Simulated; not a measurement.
# Yb8Ge4, PBE: a self-consistent calculation at fixed positions

Program: an electronic-structure code (development build), plane waves with its own PAW datasets. The cell is a known structure type with other elements put in, then strained and with its atoms displaced. It was generated, and needn't be a real material.

## Input

Lengths are in Å, energies in eV and positions fractional. Keys for the starting density, mixing and convergence are left out.

```yaml
crystal:
  lattice:
    - [7.108444, 0.003028, -0.000264]
    - [0.001953, 4.590241, 0.002264]
    - [-0.000315, 0.004199, 8.516485]
  atoms:
    - { symbol: Yb, position: [0.028882, 0.250259, 0.689519] }
    - { symbol: Yb, position: [0.474024, 0.738884, 0.185334] }
    - { symbol: Yb, position: [0.527652, 0.248404, 0.819177] }
    - { symbol: Yb, position: [0.995551, 0.754131, 0.30866] }
    - { symbol: Ge, position: [0.2411, 0.249561, 0.405282] }
    - { symbol: Ge, position: [0.254298, 0.753448, 0.914711] }
    - { symbol: Ge, position: [0.746142, 0.26314, 0.096212] }
    - { symbol: Ge, position: [0.764185, 0.732946, 0.597197] }
    - { symbol: Yb, position: [0.158847, 0.271342, 0.079337] }
    - { symbol: Yb, position: [0.341713, 0.761524, 0.569508] }
    - { symbol: Yb, position: [0.659163, 0.242864, 0.419933] }
    - { symbol: Yb, position: [0.847312, 0.741635, 0.914255] }
kpoints:
  mp_grid: { grid: [3, 4, 2], shift: [0.0, 0.0, 0.5] }
magnetization:
  spin_polarized: false
scf:
  occupations: { method: fermi_dirac }
  lower_state_search: "off"
hamiltonian:
  pseudopotentials: { kind: paw }
  xc: pbe
basis:
  ecutwfc: 420
```

## Result

- Free energy: -127546.1675 eV per cell, -10628.8473 eV per atom (its zero depends on the PAW datasets)
- Energy extrapolated to zero smearing: -127545.9118 eV per cell
- Valence electrons: 248
- k-points at the start of the run: 12
- Spin: not polarised

Electrons near each atom are the smooth valence density's integral over a sphere (radii in Å: Yb 1.40, Ge 1.40). The spheres may overlap, only waves up to 11 Å⁻¹ are summed, and the values aren't ionic charges.

| Atom | Electrons |
|---|---|
| Yb 1 | 22.11 |
| Yb 2 | 22.12 |
| Yb 3 | 22.11 |
| Yb 4 | 22.12 |
| Ge 5 | 13.16 |
| Ge 6 | 13.14 |
| Ge 7 | 13.11 |
| Ge 8 | 13.11 |
| Yb 9 | 22.25 |
| Yb 10 | 22.20 |
| Yb 11 | 22.17 |
| Yb 12 | 22.22 |

Long-wave Fourier components of the smooth valence density, as its integral over the cell times exp(-iG·r), in electrons:

| h k l | d, Å | Re | Im |
|---|---|---|---|
| 0 0 1 | 8.517 | 1.38 | -1.51 |
| 1 0 0 | 7.108 | 2.17 | -3.58 |
| 1 0 -1 | 5.457 | 10.8 | -0.72 |
| 1 0 1 | 5.457 | 2.19 | 2.28 |
| 0 1 0 | 4.590 | -4.07 | 0.03 |
| 0 0 2 | 4.258 | 6.20 | 1.93 |
| 0 1 1 | 4.042 | 3.88 | 1.22 |
| 0 1 -1 | 4.039 | -14.5 | -2.23 |
| 1 1 0 | 3.858 | 1.29 | -0.01 |
| 1 -1 0 | 3.855 | -4.59 | -2.50 |
| 1 0 -2 | 3.653 | 14.4 | -1.65 |
| 1 0 2 | 3.653 | -21.6 | -3.45 |
| 2 0 0 | 3.554 | -2.21 | -4.38 |
| 1 1 1 | 3.515 | -11.8 | -3.39 |

This state isn't known to be the ground state.
